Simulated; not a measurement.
# P4Si2Mg2, BLYP: a self-consistent calculation at fixed positions

Program: an electronic-structure code (development build), plane waves with its own PAW datasets. The cell is strained, with displaced atoms. It was generated, and needn't be a real material.

## Input

Lengths are in Å, energies in eV and positions fractional. Keys for the starting density, mixing and convergence are left out.

```yaml
crystal:
  lattice:
    - [0.010652, 5.51107, 0.096466]
    - [5.526008, 0.010652, -0.008763]
    - [2.776053, 2.675848, -4.872373]
  atoms:
    - { symbol: P, position: [0.669725, 0.137345, 0.250407] }
    - { symbol: P, position: [0.864293, 0.885404, 0.77753] }
    - { symbol: P, position: [0.072163, 0.62096, 0.245606] }
    - { symbol: P, position: [0.388503, 0.330732, 0.764075] }
    - { symbol: Si, position: [0.983914, 0.986985, 0.024249] }
    - { symbol: Si, position: [0.751396, 0.26025, 0.512266] }
    - { symbol: Mg, position: [0.233747, 0.754238, 0.520053] }
    - { symbol: Mg, position: [0.500839, 0.502267, 0.999391] }
kpoints:
  mp_grid: { grid: [4, 4, 4], shift: [0.5, 0.5, 0.5] }
magnetization:
  spin_polarized: false
scf:
  occupations: { method: fermi_dirac, width: 0.0119 }
  lower_state_search: "off"
hamiltonian:
  pseudopotentials: { kind: paw }
  xc: blyp
basis:
  ecutwfc: 420
```

## Result

- Free energy: -8173.9469 eV per cell, -1021.7434 eV per atom (its zero depends on the PAW datasets)
- Energy extrapolated to zero smearing: -8173.9469 eV per cell
- Valence electrons: 48
- k-points at the start of the run: 32
- Spin: not polarised

Electrons near each atom are the smooth valence density's integral over a sphere (radii in Å: P 1.39, Si 1.40, Mg 1.40). The spheres may overlap, only waves up to 11 Å⁻¹ are summed, and the values aren't ionic charges.

| Atom | Electrons |
|---|---|
| P 1 | 4.94 |
| P 2 | 4.95 |
| P 3 | 5.08 |
| P 4 | 4.92 |
| Si 5 | 4.04 |
| Si 6 | 4.03 |
| Mg 7 | 9.18 |
| Mg 8 | 9.40 |

Long-wave Fourier components of the smooth valence density, as its integral over the cell times exp(-iG·r), in electrons:

| h k l | d, Å | Re | Im |
|---|---|---|---|
| 0 0 1 | 4.914 | 1.06 | 0.85 |
| 1 0 0 | 4.878 | -4.13 | -3.79 |
| 0 1 1 | 4.824 | -6.26 | -4.72 |
| 0 1 0 | 4.810 | -5.35 | 5.38 |
| 1 0 1 | 4.736 | -4.66 | 4.36 |
| 1 1 1 | 3.909 | -0.30 | 0.88 |
| 1 -1 0 | 3.894 | 0.04 | -1.94 |
| 1 1 0 | 3.093 | 16.3 | 8.47 |
| 1 -1 -1 | 3.092 | 16.7 | -5.75 |
| 1 1 2 | 3.026 | 15.8 | -9.16 |
| 1 -1 1 | 3.013 | 17.1 | 7.36 |
| 1 0 -1 | 2.860 | -8.15 | 7.26 |
| 0 1 2 | 2.822 | -4.75 | 6.51 |
| 0 1 -1 | 2.814 | -5.62 | -6.20 |

This state isn't known to be the ground state.
